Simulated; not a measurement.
# MnS2, PBE: a self-consistent calculation at fixed positions

Program: an electronic-structure code (development build), plane waves with its own PAW datasets. The system is an isolated atom, molecule or cluster in a periodic box.

## Input

Lengths are in Å, energies in eV and positions fractional. Keys for the starting density, mixing and convergence are left out.

```yaml
crystal:
  lattice:
    - [10.318745, 0.0, 0.0]
    - [0.0, 12.781915, 0.0]
    - [0.0, 0.0, 11.629706]
  atoms:
    - { symbol: Mn, position: [0.538369592, 0.451063051, 0.409593035], spin: 4.5 }
    - { symbol: S, position: [0.503567886, 0.372670809, 0.590406965] }
    - { symbol: S, position: [0.461630408, 0.627329191, 0.416666057] }
kpoints:
  mp_grid: { grid: [1, 1, 1], shift: [0.0, 0.0, 0.0] }
magnetization:
  spin_polarized: true
scf:
  occupations: { method: fermi_dirac }
hamiltonian:
  pseudopotentials: { kind: paw }
  xc: pbe
basis:
  ecutwfc: 420
```

## Result

- Free energy: -5699.3605 eV per cell, -1899.7868 eV per atom (its zero depends on the PAW datasets)
- Energy extrapolated to zero smearing: -5699.3073 eV per cell
- Valence electrons: 27
- k-points at the start of the run: 1
- Spin: collinear
- Total spin moment of the cell: about 3.0 μB

Electrons near each atom are the smooth valence density's integral over a sphere (radii in Å: Mn 1.40, S 1.32). The spheres may overlap, only waves up to 11 Å⁻¹ are summed, and the values aren't ionic charges. The spin moments are the program's own, from other spheres that don't overlap.

| Atom | Electrons | Spin moment, μB |
|---|---|---|
| Mn 1 | 13.83 | 3.84 |
| S 2 | 4.97 | -0.44 |
| S 3 | 4.96 | -0.49 |

Long-wave Fourier components of the smooth valence density, as its integral over the cell times exp(-iG·r), in electrons:

| h k l | d, Å | Re | Im |
|---|---|---|---|
| 0 1 0 | 12.782 | -21.8 | -4.26 |
| 0 0 1 | 11.630 | -22.0 | -7.32 |
| 1 0 0 | 10.319 | -25.0 | 2.08 |
| 0 1 1 | 8.602 | 19.7 | 10.4 |
| 0 1 -1 | 8.602 | 15.9 | -3.42 |
| 1 1 0 | 8.029 | 22.2 | 1.86 |
| 1 -1 0 | 8.029 | 18.3 | -6.36 |
| 1 0 1 | 7.718 | 21.4 | 5.10 |
| 1 0 -1 | 7.718 | 19.4 | -8.55 |
| 1 1 1 | 6.607 | -21.0 | -8.81 |
| 1 1 -1 | 6.607 | -15.4 | 5.84 |
| 1 -1 1 | 6.607 | -14.3 | -0.35 |
| 1 -1 -1 | 6.607 | -15.5 | 10.8 |
| 0 2 0 | 6.391 | 10.6 | 7.54 |

This state isn't known to be the ground state.
